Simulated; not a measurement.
# P10Nd2, PBE: a self-consistent calculation at fixed positions

Program: an electronic-structure code (development build), plane waves with its own PAW datasets. The cell is a known structure type with other elements put in, then strained and with its atoms displaced. It was generated, and needn't be a real material.

## Input

Lengths are in Å, energies in eV and positions fractional. Keys for the starting density, mixing and convergence are left out.

```yaml
crystal:
  lattice:
    - [5.088992, 0.160136, 0.076492]
    - [0.30695, 9.483165, 0.224544]
    - [-1.126458, 0.086581, 5.298862]
  atoms:
    - { symbol: P, position: [0.29769, 0.240942, 0.888549] }
    - { symbol: P, position: [0.686219, 0.729028, 0.076529] }
    - { symbol: P, position: [0.352892, 0.591172, 0.070243] }
    - { symbol: P, position: [0.596309, 0.109134, 0.985089] }
    - { symbol: P, position: [0.647257, 0.420913, 0.012438] }
    - { symbol: P, position: [0.409347, 0.918272, 0.031387] }
    - { symbol: P, position: [0.33417, 0.50645, 0.453964] }
    - { symbol: P, position: [0.687004, 0.013141, 0.569221] }
    - { symbol: P, position: [0.748859, 0.448913, 0.549443] }
    - { symbol: P, position: [0.254, 0.973969, 0.411535] }
    - { symbol: Nd, position: [0.017956, 0.229662, 0.322072] }
    - { symbol: Nd, position: [0.025048, 0.753314, 0.69872] }
kpoints:
  mp_grid: { grid: [4, 2, 4], shift: [0.0, 0.0, 0.0] }
magnetization:
  spin_polarized: false
scf:
  occupations: { method: fermi_dirac }
  lower_state_search: "off"
hamiltonian:
  pseudopotentials: { kind: paw }
  xc: pbe
basis:
  ecutwfc: 420
```

## Result

- Free energy: -22218.3432 eV per cell, -1851.5286 eV per atom (its zero depends on the PAW datasets)
- Energy extrapolated to zero smearing: -22217.7280 eV per cell
- Valence electrons: 78
- k-points at the start of the run: 20
- Spin: not polarised

Electrons near each atom are the smooth valence density's integral over a sphere (radii in Å: P 1.39, Nd 1.40). The spheres may overlap, only waves up to 11 Å⁻¹ are summed, and the values aren't ionic charges.

| Atom | Electrons |
|---|---|
| P 1 | 4.88 |
| P 2 | 4.68 |
| P 3 | 4.90 |
| P 4 | 5.17 |
| P 5 | 4.48 |
| P 6 | 4.82 |
| P 7 | 4.70 |
| P 8 | 4.42 |
| P 9 | 4.52 |
| P 10 | 4.61 |
| Nd 11 | 11.61 |
| Nd 12 | 11.52 |

Long-wave Fourier components of the smooth valence density, as its integral over the cell times exp(-iG·r), in electrons:

| h k l | d, Å | Re | Im |
|---|---|---|---|
| 0 1 0 | 9.461 | 1.39 | -1.19 |
| 0 0 1 | 5.311 | -1.42 | -1.28 |
| 1 0 0 | 4.984 | 4.95 | -2.56 |
| 0 2 0 | 4.731 | -8.12 | -1.78 |
| 0 1 1 | 4.724 | -13.2 | 1.86 |
| 1 1 0 | 4.546 | 1.75 | -1.49 |
| 0 1 -1 | 4.543 | 11.9 | 1.61 |
| 1 -1 0 | 4.285 | -0.16 | -1.25 |
| 1 0 -1 | 4.050 | -11.6 | -0.31 |
| 1 1 -1 | 3.755 | 14.0 | 1.58 |
| 1 -1 -1 | 3.692 | -15.5 | 1.75 |
| 0 2 1 | 3.615 | -4.97 | -4.05 |
| 1 2 0 | 3.561 | -19.9 | 1.02 |
| 0 2 -1 | 3.455 | -0.11 | 0.23 |

This state isn't known to be the ground state.
